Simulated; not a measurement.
# Sc2C4, RPBE: a self-consistent calculation at fixed positions

Program: an electronic-structure code (development build), plane waves with its own PAW datasets. The cell is a known structure type with other elements put in, at an estimated volume. It was generated, and needn't be a real material.

## Input

Lengths are in Å, energies in eV and positions fractional. Keys for the starting density, mixing and convergence are left out.

```yaml
crystal:
  lattice:
    - [2.969693, 1.928254, 0.0]
    - [2.969693, -1.928254, 0.0]
    - [1.443471, 0.0, -5.789436]
  atoms:
    - { symbol: Sc, position: [0.202, 0.798, 0.75] }
    - { symbol: Sc, position: [0.798, 0.202, 0.25] }
    - { symbol: C, position: [0.422, 0.158, 0.918] }
    - { symbol: C, position: [0.842, 0.578, 0.582] }
    - { symbol: C, position: [0.578, 0.842, 0.082] }
    - { symbol: C, position: [0.158, 0.422, 0.418] }
kpoints:
  mp_grid: { grid: [6, 6, 3], shift: [0.0, 0.0, 0.5] }
magnetization:
  spin_polarized: false
scf:
  occupations: { method: fermi_dirac, width: 0.0972 }
  lower_state_search: "off"
hamiltonian:
  pseudopotentials: { kind: paw }
  xc: rpbe
basis:
  ecutwfc: 420
```

## Result

- Free energy: -5288.8675 eV per cell, -881.4779 eV per atom (its zero depends on the PAW datasets)
- Energy extrapolated to zero smearing: -5288.8433 eV per cell
- Valence electrons: 38
- k-points at the start of the run: 34
- Spin: not polarised

Electrons near each atom are the smooth valence density's integral over a sphere (radii in Å: Sc 1.40, C 1.06). The spheres may overlap, only waves up to 11 Å⁻¹ are summed, and the values aren't ionic charges.

| Atom | Electrons |
|---|---|
| Sc 1 | 9.94 |
| Sc 2 | 9.94 |
| C 3 | 4.22 |
| C 4 | 4.22 |
| C 5 | 4.22 |
| C 6 | 4.22 |

Long-wave Fourier components of the smooth valence density, as its integral over the cell times exp(-iG·r), in electrons:

| h k l | d, Å | Re | Im |
|---|---|---|---|
| 0 1 0 | 3.205 | 2.08 | 0.00 |
| 1 0 0 | 3.205 | 2.08 | 0.00 |
| 0 1 1 | 2.979 | -5.43 | 0.00 |
| 1 0 1 | 2.979 | 5.43 | 0.00 |
| 0 0 2 | 2.895 | -7.82 | 0.00 |
| 1 1 0 | 2.881 | 4.19 | 0.00 |
| 0 1 -1 | 2.657 | 15.1 | 0.00 |
| 1 0 -1 | 2.657 | -15.1 | 0.00 |
| 1 1 2 | 2.345 | -15.8 | 0.00 |
| 0 1 2 | 2.308 | 0.41 | 0.00 |
| 1 0 2 | 2.308 | 0.41 | 0.00 |
| 0 1 -2 | 2.018 | -5.80 | 0.00 |
| 1 0 -2 | 2.018 | -5.80 | 0.00 |
| 1 -1 0 | 1.928 | -6.64 | 0.00 |

This state isn't known to be the ground state.
